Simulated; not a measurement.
# CmO2, PBE +U: a self-consistent calculation at fixed positions

Program: an electronic-structure code (development build), plane waves with its own PAW datasets. The cell is a known structure type with other elements put in, at an estimated volume. It was generated, and needn't be a real material.

## Input

Lengths are in Å, energies in eV and positions fractional. Keys for the starting density, mixing and convergence are left out.

```yaml
crystal:
  lattice:
    - [0.0, 2.67622711, 2.67622711]
    - [2.67622711, 0.0, 2.67622711]
    - [2.67622711, 2.67622711, 0.0]
  atoms:
    - { symbol: Cm, position: [0.0, 0.0, 0.0], spin: 6.0 }
    - { symbol: O, position: [0.25, 0.25, 0.25] }
    - { symbol: O, position: [0.75, 0.75, 0.75] }
kpoints:
  mp_grid: { grid: [6, 6, 6], shift: [0.0, 0.0, 0.0] }
magnetization:
  spin_polarized: true
scf:
  occupations: { method: fermi_dirac }
hamiltonian:
  pseudopotentials: { kind: paw }
  xc: pbe
  hubbard:
    projectors: all-electron-ortho-atomic
    sites: [{ species: Cm, l: f, u_eff: 5.41 }]
basis:
  ecutwfc: 420
```

## Result

- Free energy: -17331.1406 eV per cell, -5777.0469 eV per atom (its zero depends on the PAW datasets)
- Energy extrapolated to zero smearing: -17331.1075 eV per cell
- Valence electrons: 30
- k-points at the start of the run: 16
- Spin: collinear
- Total spin moment of the cell: about 6.0 μB

Electrons near each atom are the smooth valence density's integral over a sphere (radii in Å: Cm 1.40, O 0.95). The spheres may overlap, only waves up to 11 Å⁻¹ are summed, and the values aren't ionic charges. The spin moments are the program's own, from other spheres that don't overlap.

| Atom | Electrons | Spin moment, μB |
|---|---|---|
| Cm 1 | 15.55 | 6.15 |
| O 2 | 5.69 | -0.34 |
| O 3 | 5.69 | -0.34 |

Eigenvalues of the Hubbard occupation matrices (spin up; spin down):

- Cm 1 5f: 0.85 0.98 0.98 0.98 1.00 1.00 1.00; 0.01 0.01 0.01 0.02 0.02 0.02 0.06

Long-wave Fourier components of the smooth valence density, as its integral over the cell times exp(-iG·r), in electrons:

| h k l | d, Å | Re | Im |
|---|---|---|---|
| 0 0 1 | 3.090 | 9.88 | 0.00 |
| 0 1 0 | 3.090 | 9.88 | 0.00 |
| 1 0 0 | 3.090 | 9.88 | 0.00 |
| 1 1 1 | 3.090 | 9.88 | 0.00 |
| 0 1 1 | 2.676 | 0.09 | 0.00 |
| 1 0 1 | 2.676 | 0.09 | 0.00 |
| 1 1 0 | 2.676 | 0.09 | 0.00 |
| 0 1 -1 | 1.892 | 10.4 | 0.00 |
| 1 0 -1 | 1.892 | 10.4 | 0.00 |
| 1 1 2 | 1.892 | 10.4 | 0.00 |
| 1 2 1 | 1.892 | 10.4 | 0.00 |
| 1 -1 0 | 1.892 | 10.4 | 0.00 |
| 2 1 1 | 1.892 | 10.4 | 0.00 |
| 0 1 2 | 1.614 | 3.33 | 0.00 |

This state isn't known to be the ground state. An open f shell has many self-consistent states, and a run often ends in a higher one.
